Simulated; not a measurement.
# F12S12Er12, PBE: a self-consistent calculation at fixed positions

Program: an electronic-structure code (development build), plane waves with its own PAW datasets. The cell is a slab in vacuum. It was generated, and needn't be a real material.

## Input

Lengths are in Å, energies in eV and positions fractional. Keys for the starting density, mixing and convergence are left out.

```yaml
crystal:
  lattice:
    - [3.633086, 0.0, 0.0]
    - [-0.010648, 6.680612, 0.0]
    - [0.0, 0.0, 34.204047]
  atoms:
    - { symbol: F, position: [0.250888, 0.988992, 0.028117] }
    - { symbol: F, position: [0.224809, 0.000666, 0.137556] }
    - { symbol: F, position: [0.161601, 0.994022, 0.246201] }
    - { symbol: F, position: [0.120414, 0.990495, 0.35662] }
    - { symbol: F, position: [0.082014, 0.985578, 0.465257] }
    - { symbol: F, position: [0.071154, 0.976729, 0.574483] }
    - { symbol: F, position: [0.700833, 0.999838, 0.081155] }
    - { symbol: F, position: [0.681127, 0.000174, 0.190646] }
    - { symbol: F, position: [0.622618, 0.991611, 0.300621] }
    - { symbol: F, position: [0.645504, 0.990741, 0.411542] }
    - { symbol: F, position: [0.554463, 0.975077, 0.522908] }
    - { symbol: F, position: [0.525086, 0.969315, 0.630363] }
    - { symbol: S, position: [0.244784, 0.625203, 0.082962] }
    - { symbol: S, position: [0.178632, 0.643101, 0.191345] }
    - { symbol: S, position: [0.14875, 0.626122, 0.299] }
    - { symbol: S, position: [0.112727, 0.624942, 0.412211] }
    - { symbol: S, position: [0.092378, 0.623355, 0.522165] }
    - { symbol: S, position: [0.036566, 0.632901, 0.629464] }
    - { symbol: S, position: [0.734007, 0.344982, 0.027082] }
    - { symbol: S, position: [0.718361, 0.350392, 0.139434] }
    - { symbol: S, position: [0.643367, 0.348646, 0.2484] }
    - { symbol: S, position: [0.632693, 0.335379, 0.358291] }
    - { symbol: S, position: [0.606184, 0.336416, 0.465337] }
    - { symbol: S, position: [0.56402, 0.332741, 0.575984] }
    - { symbol: Er, position: [0.225413, 0.218372, 0.082403] }
    - { symbol: Er, position: [0.192899, 0.225323, 0.188245] }
    - { symbol: Er, position: [0.167179, 0.216985, 0.303384] }
    - { symbol: Er, position: [0.110727, 0.20235, 0.411824] }
    - { symbol: Er, position: [0.081416, 0.215737, 0.522045] }
    - { symbol: Er, position: [0.020095, 0.208911, 0.630994] }
    - { symbol: Er, position: [0.758349, 0.768722, 0.026162] }
    - { symbol: Er, position: [0.715485, 0.774168, 0.137902] }
    - { symbol: Er, position: [0.660199, 0.767005, 0.245179] }
    - { symbol: Er, position: [0.637717, 0.754846, 0.357872] }
    - { symbol: Er, position: [0.604007, 0.749165, 0.467218] }
    - { symbol: Er, position: [0.559821, 0.746127, 0.579068] }
kpoints:
  mp_grid: { grid: [5, 3, 1], shift: [0.5, 0.5, 0.0] }
magnetization:
  spin_polarized: false
scf:
  occupations: { method: fermi_dirac }
  lower_state_search: "off"
hamiltonian:
  pseudopotentials: { kind: paw }
  xc: pbe
basis:
  ecutwfc: 420
```

## Result

- Free energy: -165614.4708 eV per cell, -4600.4020 eV per atom (its zero depends on the PAW datasets)
- Energy extrapolated to zero smearing: -165611.0948 eV per cell
- Valence electrons: 420
- k-points at the start of the run: 8
- Spin: not polarised

Electrons near each atom are the smooth valence density's integral over a sphere (radii in Å: F 0.96, S 1.32, Er 1.40). The spheres may overlap, only waves up to 11 Å⁻¹ are summed, and the values aren't ionic charges.

| Atom | Electrons |
|---|---|
| F 1 | 6.72 |
| F 2 | 6.77 |
| F 3 | 6.74 |
| F 4 | 6.75 |
| F 5 | 6.75 |
| F 6 | 6.74 |
| F 7 | 6.75 |
| F 8 | 6.76 |
| F 9 | 6.75 |
| F 10 | 6.76 |
| F 11 | 6.73 |
| F 12 | 6.71 |
| S 13 | 5.39 |
| S 14 | 5.46 |
| S 15 | 5.39 |
| S 16 | 5.43 |
| S 17 | 5.42 |
| S 18 | 5.30 |
| S 19 | 5.22 |
| S 20 | 5.48 |
| S 21 | 5.37 |
| S 22 | 5.45 |
| S 23 | 5.43 |
| S 24 | 5.45 |
| Er 25 | 20.02 |
| Er 26 | 20.07 |
| Er 27 | 20.03 |
| Er 28 | 20.07 |
| Er 29 | 20.00 |
| Er 30 | 19.95 |
| Er 31 | 19.94 |
| Er 32 | 20.02 |
| Er 33 | 20.01 |
| Er 34 | 19.96 |
| Er 35 | 19.99 |
| Er 36 | 20.05 |

Long-wave Fourier components of the smooth valence density, as the integral over the cell of the density times exp(-iG·r), in electrons:

| h k l | d, Å | Re | Im |
|---|---|---|---|
| 0 0 1 | 34.204 | -84.8 | -156 |
| 0 0 2 | 17.102 | 47.3 | -73.4 |
| 0 0 3 | 11.401 | -6.14 | -0.99 |
| 0 0 4 | 8.551 | -22.9 | -40.9 |
| 0 0 5 | 6.841 | 24.6 | -23.3 |
| 0 1 0 | 6.681 | 75.0 | 4.72 |
| 0 1 1 | 6.557 | -7.96 | -20.4 |
| 0 1 -1 | 6.557 | -18.6 | 36.7 |
| 0 1 2 | 6.223 | 1.36 | -2.21 |
| 0 1 -2 | 6.223 | 12.7 | 25.4 |
| 0 1 3 | 5.764 | -1.70 | -1.68 |
| 0 1 -3 | 5.764 | 2.68 | 3.60 |
| 0 0 6 | 5.701 | -3.39 | 0.19 |
| 0 1 4 | 5.264 | -1.55 | 10.9 |

This state isn't known to be the ground state. Spin polarisation was switched off, and a magnetic state may lie much lower.
